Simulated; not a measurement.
# Na2Cu4, r2SCAN: a self-consistent calculation at fixed positions

Program: an electronic-structure code (development build), plane waves with its own PAW datasets. The cell is a known structure type with other elements put in, then strained and with its atoms displaced. It was generated, and needn't be a real material.

## Input

Lengths are in Å, energies in eV and positions fractional. Keys for the starting density, mixing and convergence are left out.

```yaml
crystal:
  lattice:
    - [-0.056225, 3.62441, 3.668411]
    - [3.593727, -0.071394, 3.68358]
    - [3.598597, 3.644449, -0.076265]
  atoms:
    - { symbol: Na, position: [0.000304, 0.048507, 0.956921] }
    - { symbol: Na, position: [0.266767, 0.250957, 0.268866] }
    - { symbol: Cu, position: [0.640589, 0.613048, 0.654957] }
    - { symbol: Cu, position: [0.156131, 0.605802, 0.593004] }
    - { symbol: Cu, position: [0.605505, 0.604211, 0.116421] }
    - { symbol: Cu, position: [0.618583, 0.119278, 0.616948] }
kpoints:
  mp_grid: { grid: [4, 4, 4], shift: [0.5, 0.0, 0.0] }
magnetization:
  spin_polarized: false
scf:
  occupations: { method: fermi_dirac }
  lower_state_search: "off"
hamiltonian:
  pseudopotentials: { kind: paw }
  xc: r2scan
basis:
  ecutwfc: 500
```

## Result

- Free energy: -29500.8594 eV per cell, -4916.8099 eV per atom (its zero depends on the PAW datasets)
- Energy extrapolated to zero smearing: -29500.8385 eV per cell
- Valence electrons: 94
- k-points at the start of the run: 32
- Spin: not polarised

Electrons near each atom are the smooth valence density's integral over a sphere (radii in Å: Na 1.40, Cu 1.40). The spheres may overlap, only waves up to 11 Å⁻¹ are summed, and the values aren't ionic charges.

| Atom | Electrons |
|---|---|
| Na 1 | 8.40 |
| Na 2 | 8.43 |
| Cu 3 | 18.52 |
| Cu 4 | 18.47 |
| Cu 5 | 18.49 |
| Cu 6 | 18.46 |

Long-wave Fourier components of the smooth valence density, as its integral over the cell times exp(-iG·r), in electrons:

| h k l | d, Å | Re | Im |
|---|---|---|---|
| 0 0 1 | 4.274 | -16.7 | 17.4 |
| 0 1 0 | 4.267 | -19.5 | 10.0 |
| 1 0 0 | 4.245 | -19.7 | 12.9 |
| 1 1 1 | 4.158 | -4.68 | -24.7 |
| 1 1 0 | 3.713 | 3.32 | -0.94 |
| 1 0 1 | 3.669 | -5.98 | 3.96 |
| 0 1 1 | 3.624 | -1.00 | 1.23 |
| 0 1 -1 | 2.643 | 11.1 | -1.07 |
| 1 0 -1 | 2.615 | 13.4 | 3.82 |
| 1 -1 0 | 2.597 | 12.7 | 2.94 |
| 2 1 1 | 2.578 | 11.4 | 10.7 |
| 1 2 1 | 2.572 | 10.5 | 5.18 |
| 1 1 2 | 2.560 | 12.9 | 6.54 |
| 1 1 -1 | 2.255 | 20.2 | -28.0 |

This state isn't known to be the ground state.
